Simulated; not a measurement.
# AuLi2Sb, revPBE: a self-consistent calculation at fixed positions

Program: an electronic-structure code (development build), plane waves with its own PAW datasets. The cell is strained, with displaced atoms. It was generated, and needn't be a real material.

## Input

Lengths are in Å, energies in eV and positions fractional. Keys for the starting density, mixing and convergence are left out.

```yaml
crystal:
  lattice:
    - [-0.019097, 3.152715, 3.146449]
    - [3.173473, -0.044903, 3.172254]
    - [3.105407, 3.110455, 0.023163]
  atoms:
    - { symbol: Au, position: [0.760811, 0.730238, 0.767731] }
    - { symbol: Li, position: [0.512818, 0.526554, 0.459393] }
    - { symbol: Sb, position: [0.036681, 0.98484, 0.005093] }
    - { symbol: Li, position: [0.280162, 0.254475, 0.266521] }
kpoints:
  mp_grid: { grid: [5, 5, 5], shift: [0.5, 0.0, 0.5] }
magnetization:
  spin_polarized: false
scf:
  occupations: { method: fermi_dirac }
  lower_state_search: "off"
hamiltonian:
  pseudopotentials: { kind: paw }
  xc: revpbe
basis:
  ecutwfc: 420
```

## Result

- Free energy: -20062.2039 eV per cell, -5015.5510 eV per atom (its zero depends on the PAW datasets)
- Energy extrapolated to zero smearing: -20062.1989 eV per cell
- Valence electrons: 40
- k-points at the start of the run: 63
- Spin: not polarised

Electrons near each atom are the smooth valence density's integral over a sphere (radii in Å: Au 1.40, Li 1.40, Sb 1.40). The spheres may overlap, only waves up to 11 Å⁻¹ are summed, and the values aren't ionic charges.

| Atom | Electrons |
|---|---|
| Au 1 | 18.06 |
| Li 2 | 2.94 |
| Sb 3 | 13.35 |
| Li 4 | 2.90 |

Long-wave Fourier components of the smooth valence density, as the integral over the cell of the density times exp(-iG·r), in electrons:

| h k l | d, Å | Re | Im |
|---|---|---|---|
| 0 1 0 | 3.691 | 6.50 | 12.9 |
| 1 0 0 | 3.651 | 8.49 | 9.37 |
| 1 1 1 | 3.622 | 7.93 | -13.3 |
| 0 0 1 | 3.586 | 9.46 | 10.5 |
| 1 0 1 | 3.153 | -3.02 | 0.68 |
| 0 1 1 | 3.148 | -2.95 | 0.87 |
| 1 1 0 | 3.147 | -3.02 | -2.02 |
| 1 -1 0 | 2.259 | 17.8 | -3.86 |
| 1 2 1 | 2.243 | 18.0 | -0.69 |
| 0 1 -1 | 2.228 | 17.6 | 2.24 |
| 2 1 1 | 2.227 | 17.2 | -4.44 |
| 1 0 -1 | 2.209 | 17.6 | -1.56 |
| 1 1 2 | 2.197 | 17.3 | -2.86 |
| 0 2 1 | 1.921 | 5.14 | -4.01 |

This state isn't known to be the ground state.
